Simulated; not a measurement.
# NSC2H4F, PBE: a self-consistent calculation at fixed positions

Program: an electronic-structure code (development build), plane waves with its own PAW datasets. The system is an isolated atom, molecule or cluster in a periodic box.

## Input

Lengths are in Å, energies in eV and positions fractional. Keys for the starting density, mixing and convergence are left out.

```yaml
crystal:
  lattice:
    - [15.344578, 0.0, 0.0]
    - [0.0, 13.649894, 0.0]
    - [0.0, 0.0, 15.190884]
  atoms:
    - { symbol: "N", position: [0.533155833, 0.421904067, 0.451738999] }
    - { symbol: S, position: [0.466822449, 0.491696235, 0.379105385] }
    - { symbol: C, position: [0.527436651, 0.469927283, 0.538046249] }
    - { symbol: C, position: [0.577595705, 0.545015235, 0.557769159] }
    - { symbol: H, position: [0.596806213, 0.432056213, 0.431683883] }
    - { symbol: F, position: [0.375308198, 0.456033765, 0.418235963] }
    - { symbol: H, position: [0.480304061, 0.444218874, 0.584970533] }
    - { symbol: H, position: [0.624691802, 0.570351268, 0.510178941] }
    - { symbol: H, position: [0.574925501, 0.578095933, 0.620894615] }
kpoints:
  mp_grid: { grid: [1, 1, 1], shift: [0.0, 0.0, 0.0] }
magnetization:
  spin_polarized: false
scf:
  occupations: { method: gaussian, width: 0.0157 }
  lower_state_search: "off"
hamiltonian:
  pseudopotentials: { kind: paw }
  xc: pbe
basis:
  ecutwfc: 420
```

## Result

- Free energy: -2657.4462 eV per cell, -295.2718 eV per atom (its zero depends on the PAW datasets)
- Energy extrapolated to zero smearing: -2657.4462 eV per cell
- Valence electrons: 30
- k-points at the start of the run: 1
- Spin: not polarised

Electrons near each atom are the smooth valence density's integral over a sphere (radii in Å: N 1.02, S 1.32, C 1.06, H 0.66, F 0.96). The spheres may overlap, only waves up to 11 Å⁻¹ are summed, and the values aren't ionic charges.

| Atom | Electrons |
|---|---|
| N 1 | 5.30 |
| S 2 | 6.09 |
| C 3 | 4.72 |
| C 4 | 4.66 |
| H 5 | 0.93 |
| F 6 | 6.76 |
| H 7 | 0.89 |
| H 8 | 0.88 |
| H 9 | 0.90 |

Long-wave Fourier components of the smooth valence density, as its integral over the cell times exp(-iG·r), in electrons:

| h k l | d, Å | Re | Im |
|---|---|---|---|
| 1 0 0 | 15.345 | -26.1 | -1.12 |
| 0 0 1 | 15.191 | -25.8 | -5.76 |
| 0 1 0 | 13.650 | -27.7 | -4.06 |
| 1 0 1 | 10.796 | 18.6 | 5.24 |
| 1 0 -1 | 10.796 | 26.2 | -4.24 |
| 1 1 0 | 10.199 | 22.5 | 4.88 |
| 1 -1 0 | 10.199 | 25.7 | -2.31 |
| 0 1 1 | 10.153 | 21.5 | 9.03 |
| 0 1 -1 | 10.153 | 26.2 | -1.77 |
| 1 1 1 | 8.467 | -13.8 | -8.18 |
| 1 1 -1 | 8.467 | -24.9 | 0.35 |
| 1 -1 1 | 8.467 | -20.3 | -2.03 |
| 1 -1 -1 | 8.467 | -23.7 | 7.17 |
| 2 0 0 | 7.672 | 16.5 | 0.46 |

This state isn't known to be the ground state.
